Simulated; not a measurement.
# Ge2Ir2Yb, PBE: a self-consistent calculation at fixed positions

Program: an electronic-structure code (development build), plane waves with its own PAW datasets. The cell is a known structure type with other elements put in, at an estimated volume. It was generated, and needn't be a real material.

## Input

Lengths are in Å, energies in eV and positions fractional. Keys for the starting density, mixing and convergence are left out.

```yaml
crystal:
  lattice:
    - [0.0, 4.22844387, 0.0]
    - [4.22844387, 0.0, 0.0]
    - [2.11422193, 2.11422193, -4.9110511]
  atoms:
    - { symbol: Ge, position: [0.375, 0.375, 0.25] }
    - { symbol: Ge, position: [0.625, 0.625, 0.75] }
    - { symbol: Ir, position: [0.75, 0.25, 0.5] }
    - { symbol: Ir, position: [0.25, 0.75, 0.5] }
    - { symbol: Yb, position: [0.0, 0.0, 0.0] }
kpoints:
  mp_grid: { grid: [5, 5, 4], shift: [0.5, 0.5, 0.0] }
magnetization:
  spin_polarized: false
scf:
  occupations: { method: fermi_dirac }
hamiltonian:
  pseudopotentials: { kind: paw }
  xc: pbe
basis:
  ecutwfc: 420
```

## Result

- Free energy: -46258.8350 eV per cell, -9251.7670 eV per atom (its zero depends on the PAW datasets)
- Energy extrapolated to zero smearing: -46258.7647 eV per cell
- Valence electrons: 86
- k-points at the start of the run: 33
- Spin: not polarised

Electrons near each atom are the smooth valence density's integral over a sphere (radii in Å: Ge 1.40, Ir 1.40, Yb 1.40). The spheres may overlap, only waves up to 11 Å⁻¹ are summed, and the values aren't ionic charges.

| Atom | Electrons |
|---|---|
| Ge 1 | 13.59 |
| Ge 2 | 13.59 |
| Ir 3 | 16.22 |
| Ir 4 | 16.22 |
| Yb 5 | 22.02 |

Long-wave Fourier components of the smooth valence density, as its integral over the cell times exp(-iG·r), in electrons:

| h k l | d, Å | Re | Im |
|---|---|---|---|
| 0 0 1 | 4.911 | -7.23 | 0.00 |
| 0 1 0 | 3.884 | 3.18 | 0.00 |
| 0 1 1 | 3.884 | 3.18 | 0.00 |
| 1 0 0 | 3.884 | 3.18 | 0.00 |
| 1 0 1 | 3.884 | 3.18 | 0.00 |
| 1 1 1 | 2.990 | 15.8 | 0.00 |
| 1 -1 0 | 2.990 | 15.8 | 0.00 |
| 0 1 2 | 2.589 | 27.4 | 0.00 |
| 1 0 2 | 2.589 | 27.4 | 0.00 |
| 0 1 -1 | 2.589 | 27.4 | 0.00 |
| 1 0 -1 | 2.589 | 27.4 | 0.00 |
| 1 1 0 | 2.554 | 31.4 | 0.00 |
| 1 1 2 | 2.554 | 31.4 | 0.00 |
| 1 -1 1 | 2.554 | 31.4 | 0.00 |

This state isn't known to be the ground state.
